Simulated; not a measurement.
# Li6Pr2, PBE: a self-consistent calculation at fixed positions

Program: an electronic-structure code (development build), plane waves with its own PAW datasets. The cell is a known structure type with other elements put in, at an estimated volume. It was generated, and needn't be a real material.

## Input

Lengths are in Å, energies in eV and positions fractional. Keys for the starting density, mixing and convergence are left out.

```yaml
crystal:
  lattice:
    - [3.40500429, 3.40500429, 6.81000857]
    - [6.81000857, 3.40500429, 3.40500429]
    - [3.40500429, 6.81000857, 3.40500429]
  atoms:
    - { symbol: Li, position: [0.125, 0.125, 0.125] }
    - { symbol: Li, position: [0.625, 0.625, 0.625] }
    - { symbol: Li, position: [0.375, 0.375, 0.375] }
    - { symbol: Li, position: [0.875, 0.875, 0.875] }
    - { symbol: Pr, position: [0.0, 0.0, 0.0] }
    - { symbol: Pr, position: [0.5, 0.5, 0.5] }
    - { symbol: Li, position: [0.25, 0.25, 0.25] }
    - { symbol: Li, position: [0.75, 0.75, 0.75] }
kpoints:
  mp_grid: { grid: [5, 5, 5], shift: [0.0, 0.0, 0.0] }
magnetization:
  spin_polarized: true
scf:
  occupations: { method: tetrahedron }
hamiltonian:
  pseudopotentials: { kind: paw }
  xc: pbe
basis:
  ecutwfc: 420
```

## Result

- Free energy: -15094.6183 eV per cell, -1886.8273 eV per atom (its zero depends on the PAW datasets)
- Valence electrons: 44
- k-points at the start of the run: 19
- Spin: collinear
- Total spin moment of the cell: about 8.5 μB

Electrons near each atom are the smooth valence density's integral over a sphere (radii in Å: Li 1.40, Pr 1.40). The spheres may overlap, only waves up to 11 Å⁻¹ are summed, and the values aren't ionic charges. The spin moments are the program's own, from other spheres that don't overlap.

| Atom | Electrons | Spin moment, μB |
|---|---|---|
| Li 1 | 2.78 | 0.25 |
| Li 2 | 2.78 | 0.25 |
| Li 3 | 2.78 | 0.25 |
| Li 4 | 2.78 | 0.25 |
| Pr 5 | 10.49 | 2.58 |
| Pr 6 | 10.49 | 2.58 |
| Li 7 | 2.70 | 0.12 |
| Li 8 | 2.70 | 0.12 |

Long-wave Fourier components of the smooth valence density, as its integral over the cell times exp(-iG·r), in electrons:

| h k l | d, Å | Re | Im |
|---|---|---|---|
| 2 2 2 | 3.932 | 10.9 | 0.00 |
| 0 1 1 | 3.932 | 10.9 | 0.00 |
| 1 0 1 | 3.932 | 10.9 | 0.00 |
| 1 1 0 | 3.932 | 10.9 | 0.00 |
| 1 1 2 | 3.405 | 9.26 | 0.00 |
| 1 2 1 | 3.405 | 9.26 | 0.00 |
| 2 1 1 | 3.405 | 9.26 | 0.00 |
| 2 3 3 | 2.408 | 17.6 | 0.00 |
| 3 2 3 | 2.408 | 17.6 | 0.00 |
| 3 3 2 | 2.408 | 17.6 | 0.00 |
| 0 1 -1 | 2.408 | 17.6 | 0.00 |
| 1 0 -1 | 2.408 | 17.6 | 0.00 |
| 1 -1 0 | 2.408 | 17.6 | 0.00 |
| 3 3 4 | 2.053 | 2.46 | 0.00 |

This state isn't known to be the ground state. An open f shell has many self-consistent states, and a run often ends in a higher one.
